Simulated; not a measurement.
# NbKO3, a composed functional: a self-consistent calculation at fixed positions

Program: an electronic-structure code (development build), plane waves with its own PAW datasets. The cell matches entry 2310011 of the Crystallography Open Database, at 0.998 times its volume per atom.

## Input

Lengths are in Å, energies in eV and positions fractional. Keys for the starting density, mixing and convergence are left out.

```yaml
crystal:
  lattice:
    - [-2.846203, 0.0, 2.857694]
    - [0.0, -3.967798, 0.0]
    - [2.846203, 0.0, 2.857694]
  atoms:
    - { symbol: Nb, position: [0.0, 0.0, 0.0] }
    - { symbol: K, position: [0.517, 0.5, 0.517] }
    - { symbol: O, position: [0.021, 0.5, 0.021] }
    - { symbol: O, position: [0.031, 0.0, 0.539] }
    - { symbol: O, position: [0.539, 0.0, 0.031] }
kpoints:
  mp_grid: { grid: [3, 3, 3], shift: [0, 0, 0] }
magnetization:
  spin_polarized: false
scf:
  occupations: { method: fermi_dirac }
hamiltonian:
  pseudopotentials: { kind: paw }
  xc: { preset: r2scan0, exx: 0.121 }
basis:
  ecutwfc: 500
```

## Result

The hybrid ran on the mesh above. Its free energy and density were then corrected to a 5×5×5 mesh, by adding the change that an r2SCAN run showed between the two meshes.

- Free energy: -7816.7386 eV per cell, -1563.3477 eV per atom (its zero depends on the PAW datasets)
- Valence electrons: 40
- k-points at the start of the run: 8
- Spin: not polarised

Electrons near each atom are the smooth valence density's integral over a sphere (radii in Å: Nb 1.40, K 1.40, O 0.95). The spheres may overlap, only waves up to 11 Å⁻¹ are summed, and the values aren't ionic charges.

| Atom | Electrons |
|---|---|
| Nb 1 | 12.03 |
| K 2 | 7.92 |
| O 3 | 5.81 |
| O 4 | 5.81 |
| O 5 | 5.81 |

Long-wave Fourier components of the smooth valence density, as its integral over the cell times exp(-iG·r), in electrons:

| h k l | d, Å | Re | Im |
|---|---|---|---|
| 0 0 1 | 4.033 | 7.44 | 0.28 |
| 1 0 0 | 4.033 | 7.44 | 0.28 |
| 0 1 0 | 3.968 | 7.29 | 0.00 |
| 1 0 1 | 2.858 | 7.24 | 1.66 |
| 1 0 -1 | 2.846 | 6.60 | 0.00 |
| 0 1 1 | 2.829 | 6.59 | 0.33 |
| 0 1 -1 | 2.829 | 6.59 | -0.33 |
| 1 1 0 | 2.829 | 6.59 | 0.33 |
| 1 -1 0 | 2.829 | 6.59 | 0.33 |
| 1 1 1 | 2.319 | -9.06 | 4.94 |
| 1 -1 1 | 2.319 | -9.06 | 4.94 |
| 1 1 -1 | 2.313 | -9.95 | 0.00 |
| 1 -1 -1 | 2.313 | -9.95 | 0.00 |
| 0 0 2 | 2.017 | 15.3 | -4.13 |

This state isn't known to be the ground state.
